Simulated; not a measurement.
# O4F2Na2, HSE06: a self-consistent calculation at fixed positions

Program: an electronic-structure code (development build), plane waves with its own PAW datasets. The cell is a known structure type with other elements put in, at an estimated volume. It was generated, and needn't be a real material.

## Input

Lengths are in Å, energies in eV and positions fractional. Keys for the starting density, mixing and convergence are left out.

```yaml
crystal:
  lattice:
    - [0.0, 4.143017, 0.0]
    - [4.143017, 0.0, 0.0]
    - [2.071509, 2.071509, -4.675351]
  atoms:
    - { symbol: O, position: [0.219, 0.219, 0.562] }
    - { symbol: O, position: [0.969, 0.469, 0.062] }
    - { symbol: O, position: [0.531, 0.031, 0.938] }
    - { symbol: O, position: [0.781, 0.781, 0.438] }
    - { symbol: F, position: [0.0, 0.0, 0.0] }
    - { symbol: F, position: [0.75, 0.25, 0.5] }
    - { symbol: Na, position: [0.5, 0.5, 0.0] }
    - { symbol: Na, position: [0.25, 0.75, 0.5] }
kpoints:
  mp_grid: { grid: [3, 3, 3], shift: [0, 0, 0] }
magnetization:
  spin_polarized: false
scf:
  occupations: { method: fermi_dirac }
hamiltonian:
  pseudopotentials: { kind: paw }
  xc: hse06
basis:
  ecutwfc: 420
```

## Result

The hybrid ran on the mesh above. Its free energy and density were then corrected to a 5×5×4 mesh, by adding the change that a PBE run showed between the two meshes.

- Free energy: -6832.6452 eV per cell, -854.0807 eV per atom (its zero depends on the PAW datasets)
- Valence electrons: 56
- k-points at the start of the run: 6
- Spin: not polarised

Electrons near each atom are the smooth valence density's integral over a sphere (radii in Å: O 0.95, F 0.96, Na 1.40). The spheres may overlap, only waves up to 11 Å⁻¹ are summed, and the values aren't ionic charges.

| Atom | Electrons |
|---|---|
| O 1 | 5.25 |
| O 2 | 5.25 |
| O 3 | 5.25 |
| O 4 | 5.25 |
| F 5 | 6.50 |
| F 6 | 6.50 |
| Na 7 | 8.91 |
| Na 8 | 8.91 |

Long-wave Fourier components of the smooth valence density, as its integral over the cell times exp(-iG·r), in electrons:

| h k l | d, Å | Re | Im |
|---|---|---|---|
| 0 1 1 | 3.788 | 0.38 | 0.38 |
| 1 0 1 | 3.788 | 0.38 | -0.38 |
| 0 1 0 | 3.788 | 0.38 | -0.38 |
| 1 0 0 | 3.788 | 0.38 | 0.38 |
| 0 1 2 | 2.491 | -5.54 | 5.54 |
| 1 0 2 | 2.491 | -5.54 | -5.54 |
| 0 1 -1 | 2.491 | -5.54 | -5.54 |
| 1 0 -1 | 2.491 | -5.54 | 5.54 |
| 1 1 2 | 2.482 | 8.00 | 0.00 |
| 1 1 0 | 2.482 | 8.00 | 0.00 |
| 1 -1 1 | 2.482 | 8.00 | 0.00 |
| 1 -1 -1 | 2.482 | 8.00 | 0.00 |
| 0 0 2 | 2.338 | 30.4 | 0.00 |
| 0 2 1 | 2.071 | 31.6 | 0.00 |

This state isn't known to be the ground state.
